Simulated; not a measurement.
# C3OSeH8, PBE: a self-consistent calculation at fixed positions

Program: an electronic-structure code (development build), plane waves with its own PAW datasets. The system is an isolated atom, molecule or cluster in a periodic box.

## Input

Lengths are in Å, energies in eV and positions fractional. Keys for the starting density, mixing and convergence are left out.

```yaml
crystal:
  lattice:
    - [15.091919, 0.0, 0.0]
    - [0.0, 14.674533, 0.0]
    - [0.0, 0.0, 13.592471]
  atoms:
    - { symbol: C, position: [0.587793008, 0.415983948, 0.44632572] }
    - { symbol: C, position: [0.545845347, 0.46636829, 0.527475629] }
    - { symbol: O, position: [0.570097196, 0.558518435, 0.521044055] }
    - { symbol: Se, position: [0.511063034, 0.621262336, 0.617984361] }
    - { symbol: C, position: [0.386585532, 0.602337932, 0.573205431] }
    - { symbol: H, position: [0.592597431, 0.454244542, 0.382015639] }
    - { symbol: H, position: [0.552711542, 0.35384679, 0.430718098] }
    - { symbol: H, position: [0.655939287, 0.393987113, 0.468225176] }
    - { symbol: H, position: [0.560303223, 0.43624604, 0.600816512] }
    - { symbol: H, position: [0.473073569, 0.457384686, 0.517764885] }
    - { symbol: H, position: [0.389028859, 0.612974477, 0.494286153] }
    - { symbol: H, position: [0.371388789, 0.532406522, 0.590088771] }
    - { symbol: H, position: [0.344060713, 0.64615321, 0.61187371] }
kpoints:
  mp_grid: { grid: [1, 1, 1], shift: [0.0, 0.0, 0.0] }
magnetization:
  spin_polarized: false
scf:
  occupations: { method: methfessel_paxton, width: 0.1887 }
  lower_state_search: "off"
hamiltonian:
  pseudopotentials: { kind: paw }
  xc: pbe
basis:
  ecutwfc: 420
```

## Result

- Free energy: -6915.9357 eV per cell, -531.9951 eV per atom (its zero depends on the PAW datasets)
- Energy extrapolated to zero smearing: -6915.9357 eV per cell
- Valence electrons: 42
- k-points at the start of the run: 1
- Spin: not polarised

Electrons near each atom are the smooth valence density's integral over a sphere (radii in Å: C 1.06, O 0.95, Se 1.40, H 0.66). The spheres may overlap, only waves up to 11 Å⁻¹ are summed, and the values aren't ionic charges.

| Atom | Electrons |
|---|---|
| C 1 | 4.77 |
| C 2 | 4.88 |
| O 3 | 5.82 |
| Se 4 | 15.31 |
| C 5 | 4.48 |
| H 6 | 0.94 |
| H 7 | 0.89 |
| H 8 | 0.85 |
| H 9 | 0.87 |
| H 10 | 0.88 |
| H 11 | 0.87 |
| H 12 | 0.89 |
| H 13 | 0.91 |

Long-wave Fourier components of the smooth valence density, as its integral over the cell times exp(-iG·r), in electrons:

| h k l | d, Å | Re | Im |
|---|---|---|---|
| 1 0 0 | 15.092 | -37.2 | 4.07 |
| 0 1 0 | 14.675 | -33.7 | 11.9 |
| 0 0 1 | 13.592 | -35.3 | 13.0 |
| 1 1 0 | 10.521 | 33.0 | -14.9 |
| 1 -1 0 | 10.521 | 26.6 | 7.23 |
| 1 0 1 | 10.100 | 32.9 | -16.0 |
| 1 0 -1 | 10.100 | 29.3 | 8.32 |
| 0 1 1 | 9.972 | 18.7 | -18.3 |
| 0 1 -1 | 9.972 | 38.5 | 0.81 |
| 1 1 1 | 8.320 | -20.4 | 20.7 |
| 1 1 -1 | 8.320 | -35.6 | 2.79 |
| 1 -1 1 | 8.320 | -32.8 | 4.52 |
| 1 -1 -1 | 8.320 | -11.9 | -13.5 |
| 2 0 0 | 7.546 | 25.7 | -8.19 |

This state isn't known to be the ground state.
